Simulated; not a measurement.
# P2Eu2Ga2, a composed functional: a self-consistent calculation at fixed positions

Program: an electronic-structure code (development build), plane waves with its own PAW datasets. The cell is a known structure type with other elements put in, at an estimated volume. It was generated, and needn't be a real material.

## Input

Lengths are in Å, energies in eV and positions fractional. Keys for the starting density, mixing and convergence are left out.

```yaml
crystal:
  lattice:
    - [4.25437559, 0.0, 0.0]
    - [-2.1271873, 3.68440008, 0.0]
    - [0.0, 0.0, 8.14575352]
  atoms:
    - { symbol: P, position: [0.3333, 0.6667, 0.25] }
    - { symbol: P, position: [0.6666, 0.3333, 0.75] }
    - { symbol: Eu, position: [0.0, 0.0, 0.0] }
    - { symbol: Eu, position: [0.0, 0.0, 0.5] }
    - { symbol: Ga, position: [0.3333, 0.6667, 0.75] }
    - { symbol: Ga, position: [0.6666, 0.3333, 0.25] }
kpoints:
  mp_grid: { grid: [5, 5, 3], shift: [0.0, 0.0, 0.5] }
magnetization:
  spin_polarized: false
scf:
  occupations: { method: fermi_dirac }
  lower_state_search: "off"
hamiltonian:
  pseudopotentials: { kind: paw }
  xc: { exchange: { b88: 0.21, pbe: 0.79 }, correlation: pbesol }
basis:
  ecutwfc: 420
```

## Result

- Free energy: -26659.7370 eV per cell, -4443.2895 eV per atom (its zero depends on the PAW datasets)
- Energy extrapolated to zero smearing: -26658.9395 eV per cell
- Valence electrons: 70
- k-points at the start of the run: 18
- Spin: not polarised

Electrons near each atom are the smooth valence density's integral over a sphere (radii in Å: P 1.39, Eu 1.40, Ga 1.40). The spheres may overlap, only waves up to 11 Å⁻¹ are summed, and the values aren't ionic charges.

| Atom | Electrons |
|---|---|
| P 1 | 4.56 |
| P 2 | 4.56 |
| Eu 3 | 14.78 |
| Eu 4 | 14.78 |
| Ga 5 | 12.26 |
| Ga 6 | 12.26 |

Long-wave Fourier components of the smooth valence density, as its integral over the cell times exp(-iG·r), in electrons:

| h k l | d, Å | Re | Im |
|---|---|---|---|
| 0 0 2 | 4.073 | -2.51 | 0.00 |
| 0 1 0 | 3.684 | 9.94 | 0.00 |
| 1 0 0 | 3.684 | 9.93 | 0.00 |
| 1 -1 0 | 3.684 | 9.93 | 0.00 |
| 0 1 1 | 3.357 | -12.8 | 0.00 |
| 0 1 -1 | 3.357 | 12.8 | 0.00 |
| 1 0 1 | 3.357 | 12.8 | 0.00 |
| 1 0 -1 | 3.357 | -12.8 | 0.00 |
| 1 -1 1 | 3.357 | -12.8 | 0.00 |
| 1 -1 -1 | 3.357 | 12.8 | 0.00 |
| 0 1 2 | 2.732 | 27.6 | 0.00 |
| 0 1 -2 | 2.732 | 27.6 | 0.00 |
| 1 0 2 | 2.732 | 27.6 | 0.00 |
| 1 0 -2 | 2.732 | 27.6 | 0.00 |

This state isn't known to be the ground state.
